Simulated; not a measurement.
# PdSc2O2, HSE06: a self-consistent calculation at fixed positions

Program: an electronic-structure code (development build), plane waves with its own PAW datasets. The cell is a known structure type with other elements put in, at an estimated volume. It was generated, and needn't be a real material.

## Input

Lengths are in Å, energies in eV and positions fractional. Keys for the starting density, mixing and convergence are left out.

```yaml
crystal:
  lattice:
    - [0.0, 3.234991, 0.0]
    - [4.066846, 0.0, 0.0]
    - [2.033423, 1.617495, -5.085732]
  atoms:
    - { symbol: Pd, position: [0.0, 0.0, 0.0], spin: 1.0 }
    - { symbol: Sc, position: [0.265, 0.265, 0.47] }
    - { symbol: Sc, position: [0.735, 0.735, 0.53] }
    - { symbol: O, position: [0.643, 0.143, 0.714] }
    - { symbol: O, position: [0.357, 0.857, 0.286] }
kpoints:
  mp_grid: { grid: [4, 3, 2], shift: [0, 0, 0] }
magnetization:
  spin_polarized: true
scf:
  occupations: { method: fermi_dirac }
hamiltonian:
  pseudopotentials: { kind: paw }
  xc: hse06
basis:
  ecutwfc: 420
```

## Result

The hybrid ran on the mesh above. Its free energy and density were then corrected to a 6×5×4 mesh, by adding the change that a PBE run showed between the two meshes.

- Free energy: -12381.8871 eV per cell, -2476.3774 eV per atom (its zero depends on the PAW datasets)
- Valence electrons: 52
- k-points at the start of the run: 14
- Spin: collinear, with every site's spin moment under 0.01 μB

Electrons near each atom are the smooth valence density's integral over a sphere (radii in Å: Pd 1.40, Sc 1.40, O 0.95). The spheres may overlap, only waves up to 11 Å⁻¹ are summed, and the values aren't ionic charges.

| Atom | Electrons |
|---|---|
| Pd 1 | 17.46 |
| Sc 2 | 10.30 |
| Sc 3 | 10.30 |
| O 4 | 5.79 |
| O 5 | 5.79 |

Long-wave Fourier components of the smooth valence density, as its integral over the cell times exp(-iG·r), in electrons:

| h k l | d, Å | Re | Im |
|---|---|---|---|
| 0 0 1 | 5.086 | -4.27 | 0.00 |
| 0 1 0 | 3.776 | 18.4 | 0.00 |
| 0 1 1 | 3.776 | 18.4 | 0.00 |
| 1 0 0 | 3.083 | 5.27 | 0.00 |
| 1 0 1 | 3.083 | 5.26 | 0.00 |
| 0 1 2 | 2.604 | 6.01 | 0.00 |
| 0 1 -1 | 2.604 | 6.01 | 0.00 |
| 0 0 2 | 2.543 | 13.5 | 0.00 |
| 1 1 1 | 2.532 | 13.0 | 0.00 |
| 1 -1 0 | 2.532 | 13.0 | 0.00 |
| 1 0 2 | 2.341 | 18.8 | 0.00 |
| 1 0 -1 | 2.341 | 18.8 | 0.00 |
| 1 1 0 | 2.266 | 1.04 | 0.00 |
| 1 1 2 | 2.266 | 1.04 | 0.00 |

This state isn't known to be the ground state.
